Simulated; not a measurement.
# NC2H5, r2SCAN: a self-consistent calculation at fixed positions

Program: an electronic-structure code (development build), plane waves with its own PAW datasets. The system is an isolated atom, molecule or cluster in a periodic box.

## Input

Lengths are in Å, energies in eV and positions fractional. Keys for the starting density, mixing and convergence are left out.

```yaml
crystal:
  lattice:
    - [11.538753, 0.0, 0.0]
    - [0.0, 9.295522, 0.0]
    - [0.0, 0.0, 10.055755]
  atoms:
    - { symbol: "N", position: [0.613519339, 0.479933791, 0.502167318] }
    - { symbol: C, position: [0.494656614, 0.467767441, 0.454288335], spin: 1.0 }
    - { symbol: C, position: [0.413188846, 0.507290629, 0.561139597], spin: 1.0 }
    - { symbol: H, position: [0.625169018, 0.58309314, 0.527109088] }
    - { symbol: H, position: [0.668039731, 0.471372859, 0.4189123] }
    - { symbol: H, position: [0.478897525, 0.531678062, 0.368060805] }
    - { symbol: H, position: [0.331960269, 0.532192852, 0.524115936] }
    - { symbol: H, position: [0.401248975, 0.41690686, 0.631939195] }
kpoints:
  mp_grid: { grid: [1, 1, 1], shift: [0.0, 0.0, 0.0] }
magnetization:
  spin_polarized: true
scf:
  occupations: { method: fermi_dirac, width: 0.0239 }
hamiltonian:
  pseudopotentials: { kind: paw }
  xc: r2scan
basis:
  ecutwfc: 500
```

## Result

- Free energy: -965.7487 eV per cell, -120.7186 eV per atom (its zero depends on the PAW datasets)
- Energy extrapolated to zero smearing: -965.7487 eV per cell
- Valence electrons: 18
- k-points at the start of the run: 1
- Spin: collinear
- Total spin moment of the cell: about 0.0 μB

Electrons near each atom are the smooth valence density's integral over a sphere (radii in Å: N 1.02, C 1.06, H 0.66). The spheres may overlap, only waves up to 11 Å⁻¹ are summed, and the values aren't ionic charges. The spin moments are the program's own, from other spheres that don't overlap.

| Atom | Electrons | Spin moment, μB |
|---|---|---|
| N 1 | 5.46 | -0.01 |
| C 2 | 4.43 | -0.08 |
| C 3 | 4.36 | 0.07 |
| H 4 | 1.00 | -0.01 |
| H 5 | 0.92 | 0.00 |
| H 6 | 0.91 | -0.01 |
| H 7 | 0.95 | 0.00 |
| H 8 | 0.84 | 0.00 |

Long-wave Fourier components of the smooth valence density, as its integral over the cell times exp(-iG·r), in electrons:

| h k l | d, Å | Re | Im |
|---|---|---|---|
| 1 0 0 | 11.539 | -14.2 | 1.02 |
| 0 0 1 | 10.056 | -16.0 | 0.41 |
| 0 1 0 | 9.296 | -16.7 | -1.11 |
| 1 0 1 | 7.581 | 13.9 | -1.38 |
| 1 0 -1 | 7.581 | 11.4 | -1.15 |
| 1 1 0 | 7.239 | 13.5 | -0.03 |
| 1 -1 0 | 7.239 | 12.9 | -1.94 |
| 0 1 1 | 6.826 | 14.9 | 0.63 |
| 0 1 -1 | 6.826 | 14.8 | 1.26 |
| 1 1 1 | 5.875 | -13.2 | 0.26 |
| 1 1 -1 | 5.875 | -10.8 | 0.48 |
| 1 -1 1 | 5.875 | -12.5 | 2.26 |
| 1 -1 -1 | 5.875 | -10.3 | 1.81 |
| 2 0 0 | 5.769 | 5.93 | -0.91 |

This state isn't known to be the ground state.
